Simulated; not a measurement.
# As2I6Ag, r2SCAN: a self-consistent calculation at fixed positions

Program: an electronic-structure code (development build), plane waves with its own PAW datasets. The cell is a crystal's, with a point defect. It was generated, and needn't be a real material.

## Input

Lengths are in Å, energies in eV and positions fractional. Keys for the starting density, mixing and convergence are left out.

```yaml
crystal:
  lattice:
    - [3.269763, -2.61479, -6.25493]
    - [0.070086, 4.228474, -6.222729]
    - [5.292155, 6.878126, -0.041522]
  atoms:
    - { symbol: As, position: [0.219827, 0.589184, 0.611696] }
    - { symbol: As, position: [0.811082, 0.409087, 0.404262] }
    - { symbol: I, position: [0.444425, 0.813222, 0.258674] }
    - { symbol: I, position: [0.750128, 0.186056, 0.23981] }
    - { symbol: I, position: [0.085014, 0.479406, 0.250485] }
    - { symbol: I, position: [0.566417, 0.182297, 0.745229] }
    - { symbol: I, position: [0.249716, 0.797867, 0.747704] }
    - { symbol: I, position: [0.932358, 0.484827, 0.768138] }
    - { symbol: Ag, position: [0.34177, 0.230942, 0.016609] }
kpoints:
  mp_grid: { grid: [3, 3, 3], shift: [0.5, 0.0, 0.0] }
magnetization:
  spin_polarized: false
scf:
  occupations: { method: fermi_dirac }
  lower_state_search: "off"
hamiltonian:
  pseudopotentials: { kind: paw }
  xc: r2scan
total_charge: 1
basis:
  ecutwfc: 500
```

## Result

- Free energy: -62506.9798 eV per cell, -6945.2200 eV per atom (its zero depends on the PAW datasets)
- Energy extrapolated to zero smearing: -62506.9797 eV per cell
- Valence electrons: 150
- k-points at the start of the run: 14
- Spin: not polarised

Electrons near each atom are the smooth valence density's integral over a sphere (radii in Å: As 1.40, I 1.40, Ag 1.40). The spheres may overlap, only waves up to 11 Å⁻¹ are summed, and the values aren't ionic charges.

| Atom | Electrons |
|---|---|
| As 1 | 13.86 |
| As 2 | 13.66 |
| I 3 | 15.11 |
| I 4 | 14.97 |
| I 5 | 15.01 |
| I 6 | 15.06 |
| I 7 | 15.08 |
| I 8 | 14.99 |
| Ag 9 | 17.98 |

Long-wave Fourier components of the smooth valence density, as its integral over the cell times exp(-iG·r), in electrons:

| h k l | d, Å | Re | Im |
|---|---|---|---|
| 0 0 1 | 7.371 | -3.18 | -0.83 |
| 0 1 1 | 6.315 | 6.40 | -20.1 |
| 1 0 0 | 6.233 | -2.91 | -15.4 |
| 1 1 0 | 6.225 | -7.52 | 6.77 |
| 1 0 -1 | 5.673 | -30.7 | -12.9 |
| 1 1 1 | 5.636 | -41.3 | 13.5 |
| 0 1 0 | 5.548 | -26.9 | -19.2 |
| 0 1 2 | 4.284 | 9.00 | -17.1 |
| 1 1 -1 | 4.190 | -0.88 | 3.07 |
| 1 0 1 | 4.181 | 5.31 | -10.3 |
| 1 -1 -1 | 3.776 | -2.74 | -6.59 |
| 2 1 0 | 3.763 | 4.06 | 3.26 |
| 1 2 1 | 3.761 | -9.33 | 6.72 |
| 1 0 -2 | 3.696 | 17.3 | -14.6 |

This state isn't known to be the ground state.
